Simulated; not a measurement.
# NCH3, r2SCAN: a self-consistent calculation at fixed positions

Program: an electronic-structure code (development build), plane waves with its own PAW datasets. The system is an isolated atom, molecule or cluster in a periodic box.

## Input

Lengths are in Å, energies in eV and positions fractional. Keys for the starting density, mixing and convergence are left out.

```yaml
crystal:
  lattice:
    - [11.706938, 0.0, 0.0]
    - [0.0, 11.216631, 0.0]
    - [0.0, 0.0, 11.746355]
  atoms:
    - { symbol: "N", position: [0.451538206, 0.427075787, 0.468867237] }
    - { symbol: C, position: [0.529158482, 0.487940041, 0.514580242] }
    - { symbol: H, position: [0.409189133, 0.448351298, 0.40781603] }
    - { symbol: H, position: [0.590810867, 0.4733605, 0.59218397] }
    - { symbol: H, position: [0.55839574, 0.572924213, 0.463402596] }
kpoints:
  mp_grid: { grid: [1, 1, 1], shift: [0.0, 0.0, 0.0] }
magnetization:
  spin_polarized: false
scf:
  occupations: { method: gaussian, width: 0.0232 }
  lower_state_search: "off"
hamiltonian:
  pseudopotentials: { kind: paw }
  xc: r2scan
basis:
  ecutwfc: 500
```

## Result

- Free energy: -682.9490 eV per cell, -136.5898 eV per atom (its zero depends on the PAW datasets)
- Energy extrapolated to zero smearing: -682.9490 eV per cell
- Valence electrons: 12
- k-points at the start of the run: 1
- Spin: not polarised

Electrons near each atom are the smooth valence density's integral over a sphere (radii in Å: N 1.02, C 1.06, H 0.66). The spheres may overlap, only waves up to 11 Å⁻¹ are summed, and the values aren't ionic charges.

| Atom | Electrons |
|---|---|
| N 1 | 5.54 |
| C 2 | 4.62 |
| H 3 | 1.19 |
| H 4 | 0.78 |
| H 5 | 0.80 |

Long-wave Fourier components of the smooth valence density, as its integral over the cell times exp(-iG·r), in electrons:

| h k l | d, Å | Re | Im |
|---|---|---|---|
| 0 0 1 | 11.746 | -11.2 | -0.77 |
| 1 0 0 | 11.707 | -11.0 | -0.48 |
| 0 1 0 | 11.217 | -10.8 | -2.60 |
| 1 0 1 | 8.292 | 9.58 | 1.18 |
| 1 0 -1 | 8.292 | 11.0 | -0.25 |
| 0 1 1 | 8.112 | 9.78 | 3.05 |
| 0 1 -1 | 8.112 | 10.5 | 1.81 |
| 1 1 0 | 8.099 | 9.08 | 2.69 |
| 1 -1 0 | 8.099 | 10.8 | -2.06 |
| 1 1 1 | 6.668 | -7.51 | -2.85 |
| 1 1 -1 | 6.668 | -9.48 | -2.21 |
| 1 -1 1 | 6.668 | -9.77 | 1.08 |
| 1 -1 -1 | 6.668 | -10.4 | 2.75 |
| 0 0 2 | 5.873 | 9.20 | 1.43 |

This state isn't known to be the ground state.
